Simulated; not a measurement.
# YO6Ba2Nb, PBE: a self-consistent calculation at fixed positions

Program: an electronic-structure code (development build), plane waves with its own PAW datasets. The cell is strained, with displaced atoms. It was generated, and needn't be a real material.

## Input

Lengths are in Å, energies in eV and positions fractional. Keys for the starting density, mixing and convergence are left out.

```yaml
crystal:
  lattice:
    - [-0.107926, 4.296499, 4.324975]
    - [4.160714, -0.027869, 4.244918]
    - [4.173571, 4.229299, -0.040725]
  atoms:
    - { symbol: "Y", position: [0.014627, 0.974909, 0.999236] }
    - { symbol: O, position: [0.736344, 0.284221, 0.261792] }
    - { symbol: O, position: [0.2608, 0.735755, 0.289675] }
    - { symbol: O, position: [0.272433, 0.716937, 0.736604] }
    - { symbol: O, position: [0.748139, 0.26749, 0.724063] }
    - { symbol: O, position: [0.262915, 0.273763, 0.716818] }
    - { symbol: O, position: [0.716169, 0.736027, 0.273565] }
    - { symbol: Ba, position: [0.282889, 0.233413, 0.239267] }
    - { symbol: Ba, position: [0.73404, 0.762436, 0.759186] }
    - { symbol: Nb, position: [0.507437, 0.495947, 0.489914] }
kpoints:
  mp_grid: { grid: [4, 4, 4], shift: [0.5, 0.0, 0.5] }
magnetization:
  spin_polarized: false
scf:
  occupations: { method: fermi_dirac }
  lower_state_search: "off"
hamiltonian:
  pseudopotentials: { kind: paw }
  xc: pbe
basis:
  ecutwfc: 420
```

## Result

- Free energy: -23720.0414 eV per cell, -2372.0041 eV per atom (its zero depends on the PAW datasets)
- Energy extrapolated to zero smearing: -23720.0414 eV per cell
- Valence electrons: 80
- k-points at the start of the run: 32
- Spin: not polarised

Electrons near each atom are the smooth valence density's integral over a sphere (radii in Å: Y 1.40, O 0.95, Ba 1.40, Nb 1.40). The spheres may overlap, only waves up to 11 Å⁻¹ are summed, and the values aren't ionic charges.

| Atom | Electrons |
|---|---|
| Y 1 | 9.00 |
| O 2 | 5.75 |
| O 3 | 5.74 |
| O 4 | 5.73 |
| O 5 | 5.68 |
| O 6 | 5.68 |
| O 7 | 5.73 |
| Ba 8 | 7.35 |
| Ba 9 | 7.34 |
| Nb 10 | 12.41 |

Long-wave Fourier components of the smooth valence density, as the integral over the cell of the density times exp(-iG·r), in electrons:

| h k l | d, Å | Re | Im |
|---|---|---|---|
| 1 0 0 | 5.026 | -7.12 | -0.25 |
| 0 0 1 | 4.921 | -6.07 | -0.45 |
| 0 1 0 | 4.902 | -5.44 | 1.02 |
| 1 1 1 | 4.858 | -6.28 | 0.30 |
| 1 1 0 | 4.304 | 16.0 | -0.38 |
| 1 0 1 | 4.276 | 16.0 | 1.61 |
| 0 1 1 | 4.219 | 16.0 | 1.17 |
| 1 0 -1 | 3.056 | 10.3 | -1.57 |
| 2 1 1 | 3.047 | 10.3 | -1.44 |
| 1 -1 0 | 3.037 | 9.98 | -1.01 |
| 0 1 -1 | 3.020 | 10.4 | 0.79 |
| 1 2 1 | 2.971 | 10.1 | 0.60 |
| 1 1 2 | 2.970 | 10.2 | 3.02 |
| 2 1 0 | 2.621 | 3.25 | 0.47 |

This state isn't known to be the ground state.
